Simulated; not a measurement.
# Pb3NLi6, a composed functional: a self-consistent calculation at fixed positions

Program: an electronic-structure code (development build), plane waves with its own PAW datasets. The cell is a known structure type with other elements put in, at an estimated volume. It was generated, and needn't be a real material.

## Input

Lengths are in Å, energies in eV and positions fractional. Keys for the starting density, mixing and convergence are left out.

```yaml
crystal:
  lattice:
    - [0.0, 4.458581, 4.458581]
    - [4.458581, 0.0, 4.458581]
    - [4.458581, 4.458581, 0.0]
  atoms:
    - { symbol: Pb, position: [0.0, 0.0, 0.0] }
    - { symbol: Pb, position: [0.75, 0.75, 0.75] }
    - { symbol: Pb, position: [0.25, 0.25, 0.25] }
    - { symbol: "N", position: [0.5, 0.5, 0.5] }
    - { symbol: Li, position: [0.3176, 0.6824, 0.3176] }
    - { symbol: Li, position: [0.3176, 0.6824, 0.6824] }
    - { symbol: Li, position: [0.6824, 0.3176, 0.6824] }
    - { symbol: Li, position: [0.6824, 0.3176, 0.3176] }
    - { symbol: Li, position: [0.3176, 0.3176, 0.6824] }
    - { symbol: Li, position: [0.6824, 0.6824, 0.3176] }
kpoints:
  mp_grid: { grid: [2, 2, 2], shift: [0, 0, 0] }
magnetization:
  spin_polarized: false
scf:
  occupations: { method: cold, width: 0.0767 }
hamiltonian:
  pseudopotentials: { kind: paw }
  xc:
    exchange: pbe
    correlation: pbe
    exx: [{ coeff: 0.212, omega: 0.472 }, { coeff: 0.045 }]
basis:
  ecutwfc: 420
```

## Result

The hybrid ran on the mesh above. Its free energy and density were then corrected to a 4×4×4 mesh, by adding the change that a PBE run showed between the two meshes.

- Free energy: -37338.8942 eV per cell, -3733.8894 eV per atom (its zero depends on the PAW datasets)
- Valence electrons: 65
- k-points at the start of the run: 3
- Spin: not polarised

Electrons near each atom are the smooth valence density's integral over a sphere (radii in Å: Pb 1.40, N 1.02, Li 1.40). The spheres may overlap, only waves up to 11 Å⁻¹ are summed, and the values aren't ionic charges.

| Atom | Electrons |
|---|---|
| Pb 1 | 12.01 |
| Pb 2 | 11.95 |
| Pb 3 | 11.95 |
| N 4 | 5.25 |
| Li 5 | 3.93 |
| Li 6 | 3.93 |
| Li 7 | 3.93 |
| Li 8 | 3.93 |
| Li 9 | 3.93 |
| Li 10 | 3.93 |

Long-wave Fourier components of the smooth valence density, as its integral over the cell times exp(-iG·r), in electrons:

| h k l | d, Å | Re | Im |
|---|---|---|---|
| 0 0 1 | 5.148 | 0.33 | 0.00 |
| 0 1 0 | 5.148 | 0.33 | 0.00 |
| 1 0 0 | 5.148 | 0.33 | 0.00 |
| 1 1 1 | 5.148 | 0.33 | 0.00 |
| 0 1 1 | 4.459 | 0.48 | 0.00 |
| 1 0 1 | 4.459 | 0.48 | 0.00 |
| 1 1 0 | 4.459 | 0.48 | 0.00 |
| 1 2 1 | 3.153 | 26.2 | 0.00 |
| 2 1 1 | 3.153 | 26.2 | 0.00 |
| 0 1 -1 | 3.153 | 26.2 | 0.00 |
| 1 0 -1 | 3.153 | 26.2 | 0.00 |
| 1 1 2 | 3.153 | 26.2 | 0.00 |
| 1 -1 0 | 3.153 | 26.2 | 0.00 |
| 0 1 2 | 2.689 | 3.59 | 0.00 |

This state isn't known to be the ground state.
